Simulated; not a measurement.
# CoSLi, revPBE0: a self-consistent calculation at fixed positions

Program: an electronic-structure code (development build), plane waves with its own PAW datasets. The cell is a known structure type with other elements put in, at an estimated volume. It was generated, and needn't be a real material.

## Input

Lengths are in Å, energies in eV and positions fractional. Keys for the starting density, mixing and convergence are left out.

```yaml
crystal:
  lattice:
    - [2.130965, 3.690936, 0.0]
    - [-2.130965, 3.690936, 0.0]
    - [0.0, 0.0, 4.014698]
  atoms:
    - { symbol: Co, position: [0.6667, 0.6666, 0.0], spin: 3.0 }
    - { symbol: S, position: [0.6667, 0.6666, 0.5] }
    - { symbol: Li, position: [0.0, 0.0, 0.5] }
kpoints:
  mp_grid: { grid: [5, 5, 5], shift: [0, 0, 0] }
magnetization:
  spin_polarized: true
scf:
  occupations: { method: fermi_dirac }
hamiltonian:
  pseudopotentials: { kind: paw }
  xc: revpbe0
basis:
  ecutwfc: 420
```

## Result

- Free energy: -6238.5014 eV per cell, -2079.5005 eV per atom (its zero depends on the PAW datasets)
- Energy extrapolated to zero smearing: -6238.5014 eV per cell
- Valence electrons: 26
- k-points at the start of the run: 27
- Spin: collinear
- Total spin moment of the cell: about 2.0 μB

Electrons near each atom are the smooth valence density's integral over a sphere (radii in Å: Co 1.39, S 1.32, Li 1.40). The spheres may overlap, only waves up to 11 Å⁻¹ are summed, and the values aren't ionic charges. The spin moments are the program's own, from other spheres that don't overlap.

| Atom | Electrons | Spin moment, μB |
|---|---|---|
| Co 1 | 16.89 | 1.80 |
| S 2 | 5.91 | 0.02 |
| Li 3 | 2.72 | 0.00 |

Long-wave Fourier components of the smooth valence density, as its integral over the cell times exp(-iG·r), in electrons:

| h k l | d, Å | Re | Im |
|---|---|---|---|
| 0 0 1 | 4.015 | 8.05 | 0.00 |
| 0 1 0 | 3.691 | -6.66 | 15.0 |
| 1 1 0 | 3.691 | -6.65 | -15.0 |
| 1 0 0 | 3.691 | -6.65 | 15.0 |
| 0 1 1 | 2.717 | -6.63 | 8.42 |
| 0 1 -1 | 2.717 | -6.63 | 8.42 |
| 1 1 1 | 2.717 | -6.62 | -8.42 |
| 1 1 -1 | 2.717 | -6.62 | -8.42 |
| 1 0 1 | 2.717 | -6.62 | 8.42 |
| 1 0 -1 | 2.717 | -6.62 | 8.42 |
| 1 2 0 | 2.131 | 12.7 | 0.01 |
| 1 -1 0 | 2.131 | 12.7 | -0.01 |
| 2 1 0 | 2.131 | 12.7 | 0.00 |
| 0 0 2 | 2.007 | 12.0 | 0.00 |

This state isn't known to be the ground state. A hybrid can settle in a wrong state on a partly filled d or f shell, so these values are doubtful.
